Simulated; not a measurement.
# O8V2In2, r2SCAN: a self-consistent calculation at fixed positions

Program: an electronic-structure code (development build), plane waves with its own PAW datasets. The cell matches entry 2106117 of the Crystallography Open Database, at 0.988 times its volume per atom.

## Input

Lengths are in Å, energies in eV and positions fractional. Keys for the starting density, mixing and convergence are left out.

```yaml
crystal:
  lattice:
    - [2.871333, 4.254454, 0.0]
    - [2.871333, -4.254454, 0.0]
    - [0.0, 0.0, -6.566462]
  atoms:
    - { symbol: O, position: [0.2503, 0.7497, 0.9566] }
    - { symbol: O, position: [0.7497, 0.2503, 0.4566] }
    - { symbol: O, position: [0.7497, 0.2503, 0.0434] }
    - { symbol: O, position: [0.2503, 0.7497, 0.5434] }
    - { symbol: V, position: [0.36258, 0.63742, 0.75] }
    - { symbol: V, position: [0.63742, 0.36258, 0.25] }
    - { symbol: O, position: [0.738, 0.7806, 0.75] }
    - { symbol: O, position: [0.262, 0.2194, 0.25] }
    - { symbol: O, position: [0.7806, 0.738, 0.25] }
    - { symbol: O, position: [0.2194, 0.262, 0.75] }
    - { symbol: In, position: [0.0, 0.0, 0.0] }
    - { symbol: In, position: [0.0, 0.0, 0.5] }
kpoints:
  mp_grid: { grid: [4, 4, 3], shift: [0.5, 0.5, 0.5] }
magnetization:
  spin_polarized: false
scf:
  occupations: { method: gaussian, width: 0.0199 }
  lower_state_search: "off"
hamiltonian:
  pseudopotentials: { kind: paw }
  xc: r2scan
basis:
  ecutwfc: 500
```

## Result

- Free energy: -21612.9704 eV per cell, -1801.0809 eV per atom (its zero depends on the PAW datasets)
- Energy extrapolated to zero smearing: -21612.9704 eV per cell
- Valence electrons: 100
- k-points at the start of the run: 12
- Spin: not polarised

Electrons near each atom are the smooth valence density's integral over a sphere (radii in Å: O 0.95, V 1.40, In 1.40). The spheres may overlap, only waves up to 11 Å⁻¹ are summed, and the values aren't ionic charges.

| Atom | Electrons |
|---|---|
| O 1 | 5.76 |
| O 2 | 5.76 |
| O 3 | 5.76 |
| O 4 | 5.76 |
| V 5 | 14.68 |
| V 6 | 14.68 |
| O 7 | 5.77 |
| O 8 | 5.77 |
| O 9 | 5.77 |
| O 10 | 5.77 |
| In 11 | 11.58 |
| In 12 | 11.58 |

Long-wave Fourier components of the smooth valence density, as its integral over the cell times exp(-iG·r), in electrons:

| h k l | d, Å | Re | Im |
|---|---|---|---|
| 0 1 0 | 4.760 | 7.64 | 0.00 |
| 1 0 0 | 4.760 | 7.64 | 0.00 |
| 1 -1 0 | 4.255 | 14.8 | 0.00 |
| 0 1 1 | 3.854 | -19.6 | 0.00 |
| 0 1 -1 | 3.854 | 19.6 | 0.00 |
| 1 0 1 | 3.854 | 19.6 | 0.00 |
| 1 0 -1 | 3.854 | -19.6 | 0.00 |
| 1 -1 1 | 3.571 | -23.0 | 0.00 |
| 1 -1 -1 | 3.571 | 23.0 | 0.00 |
| 0 0 2 | 3.283 | -4.21 | 0.00 |
| 1 1 0 | 2.871 | 30.1 | 0.00 |
| 0 1 2 | 2.703 | 22.6 | 0.00 |
| 0 1 -2 | 2.703 | 22.6 | 0.00 |
| 1 0 2 | 2.703 | 22.6 | 0.00 |

This state isn't known to be the ground state.
